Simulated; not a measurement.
# Pu2Cl6, a composed functional: a self-consistent calculation at fixed positions

Program: an electronic-structure code (development build), plane waves with its own PAW datasets. The cell matches entry 1536863 of the Crystallography Open Database, at 1.012 times its volume per atom.

## Input

Lengths are in Å, energies in eV and positions fractional. Keys for the starting density, mixing and convergence are left out.

```yaml
crystal:
  lattice:
    - [7.408175, 0.0, 0.0]
    - [-3.704087, 6.41567, 0.0]
    - [0.0, 0.0, 4.25418]
  atoms:
    - { symbol: Pu, position: [0.3333, 0.6667, 0.25] }
    - { symbol: Pu, position: [0.6666, 0.3333, 0.75] }
    - { symbol: Cl, position: [0.375, 0.292, 0.25] }
    - { symbol: Cl, position: [0.083, 0.375, 0.75] }
    - { symbol: Cl, position: [0.708, 0.083, 0.25] }
    - { symbol: Cl, position: [0.625, 0.708, 0.75] }
    - { symbol: Cl, position: [0.917, 0.625, 0.25] }
    - { symbol: Cl, position: [0.292, 0.917, 0.75] }
kpoints:
  mp_grid: { grid: [3, 3, 4], shift: [0.0, 0.0, 0.5] }
magnetization:
  spin_polarized: false
scf:
  occupations: { method: fermi_dirac }
  lower_state_search: "off"
hamiltonian:
  pseudopotentials: { kind: paw }
  xc: { exchange: pbe, correlation: lda }
basis:
  ecutwfc: 420
```

## Result

- Free energy: -36963.3462 eV per cell, -4620.4183 eV per atom (its zero depends on the PAW datasets)
- Energy extrapolated to zero smearing: -36962.7863 eV per cell
- Valence electrons: 74
- k-points at the start of the run: 10
- Spin: not polarised

Electrons near each atom are the smooth valence density's integral over a sphere (radii in Å: Pu 1.40, Cl 1.28). The spheres may overlap, only waves up to 11 Å⁻¹ are summed, and the values aren't ionic charges.

| Atom | Electrons |
|---|---|
| Pu 1 | 13.06 |
| Pu 2 | 13.06 |
| Cl 3 | 6.27 |
| Cl 4 | 6.27 |
| Cl 5 | 6.27 |
| Cl 6 | 6.27 |
| Cl 7 | 6.27 |
| Cl 8 | 6.27 |

Long-wave Fourier components of the smooth valence density, as the integral over the cell of the density times exp(-iG·r), in electrons:

| h k l | d, Å | Re | Im |
|---|---|---|---|
| 0 1 0 | 6.416 | -14.1 | 0.00 |
| 1 0 0 | 6.416 | -14.1 | 0.00 |
| 1 -1 0 | 6.416 | -14.1 | 0.00 |
| 1 1 0 | 3.704 | 7.83 | 0.01 |
| 1 -2 0 | 3.704 | 7.83 | 0.01 |
| 2 -1 0 | 3.704 | 7.83 | 0.01 |
| 0 1 1 | 3.546 | 8.88 | 0.00 |
| 0 1 -1 | 3.546 | -8.88 | 0.00 |
| 1 0 1 | 3.546 | -8.88 | 0.00 |
| 1 0 -1 | 3.546 | 8.88 | 0.00 |
| 1 -1 1 | 3.546 | 8.88 | 0.00 |
| 1 -1 -1 | 3.546 | -8.88 | 0.00 |
| 0 2 0 | 3.208 | -10.7 | 0.00 |
| 2 0 0 | 3.208 | -10.7 | -0.01 |

This state isn't known to be the ground state.
